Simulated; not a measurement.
# Co2CrGa, a composed functional: a self-consistent calculation at fixed positions

Program: an electronic-structure code (development build), plane waves with its own PAW datasets. The cell is a known structure type with other elements put in, at an estimated volume. It was generated, and needn't be a real material.

## Input

Lengths are in Å, energies in eV and positions fractional. Keys for the starting density, mixing and convergence are left out.

```yaml
crystal:
  lattice:
    - [0.0, 2.910833, 2.910833]
    - [2.910833, 0.0, 2.910833]
    - [2.910833, 2.910833, 0.0]
  atoms:
    - { symbol: Co, position: [0.25, 0.25, 0.25], spin: 3.0 }
    - { symbol: Co, position: [0.75, 0.75, 0.75], spin: 3.0 }
    - { symbol: Cr, position: [0.0, 0.0, 0.0], spin: 3.0 }
    - { symbol: Ga, position: [0.5, 0.5, 0.5], spin: 0.0 }
kpoints:
  mp_grid: { grid: [5, 5, 5], shift: [0, 0, 0] }
magnetization:
  spin_polarized: true
scf:
  occupations: { method: fermi_dirac, width: 0.0342 }
hamiltonian:
  pseudopotentials: { kind: paw }
  xc: { preset: r2scan0, exx: 0.178 }
basis:
  ecutwfc: 500
```

## Result

- Free energy: -17430.2072 eV per cell, -4357.5518 eV per atom (its zero depends on the PAW datasets)
- Energy extrapolated to zero smearing: -17430.2051 eV per cell
- Valence electrons: 61
- k-points at the start of the run: 10
- Spin: collinear
- Total spin moment of the cell: about 2.9 μB

Electrons near each atom are the smooth valence density's integral over a sphere (radii in Å: Co 1.39, Cr 1.40, Ga 1.40). The spheres may overlap, only waves up to 11 Å⁻¹ are summed, and the values aren't ionic charges. The spin moments are the program's own, from other spheres that don't overlap.

| Atom | Electrons | Spin moment, μB |
|---|---|---|
| Co 1 | 16.68 | -1.90 |
| Co 2 | 16.71 | 1.68 |
| Cr 3 | 13.46 | 3.12 |
| Ga 4 | 12.39 | -0.07 |

Long-wave Fourier components of the smooth valence density, as its integral over the cell times exp(-iG·r), in electrons:

| h k l | d, Å | Re | Im |
|---|---|---|---|
| 0 0 1 | 3.361 | 0.43 | 0.03 |
| 0 1 0 | 3.361 | 0.43 | 0.03 |
| 1 0 0 | 3.361 | 0.43 | 0.03 |
| 1 1 1 | 3.361 | 0.43 | -0.03 |
| 0 1 1 | 2.911 | -6.61 | 0.00 |
| 1 0 1 | 2.911 | -6.61 | 0.00 |
| 1 1 0 | 2.911 | -6.61 | 0.00 |
| 0 1 -1 | 2.058 | 33.5 | 0.00 |
| 1 0 -1 | 2.058 | 33.5 | 0.00 |
| 1 1 2 | 2.058 | 33.5 | 0.00 |
| 1 2 1 | 2.058 | 33.5 | 0.00 |
| 1 -1 0 | 2.058 | 33.5 | 0.00 |
| 2 1 1 | 2.058 | 33.5 | 0.00 |
| 0 1 2 | 1.755 | -0.53 | -0.04 |

This state isn't known to be the ground state.
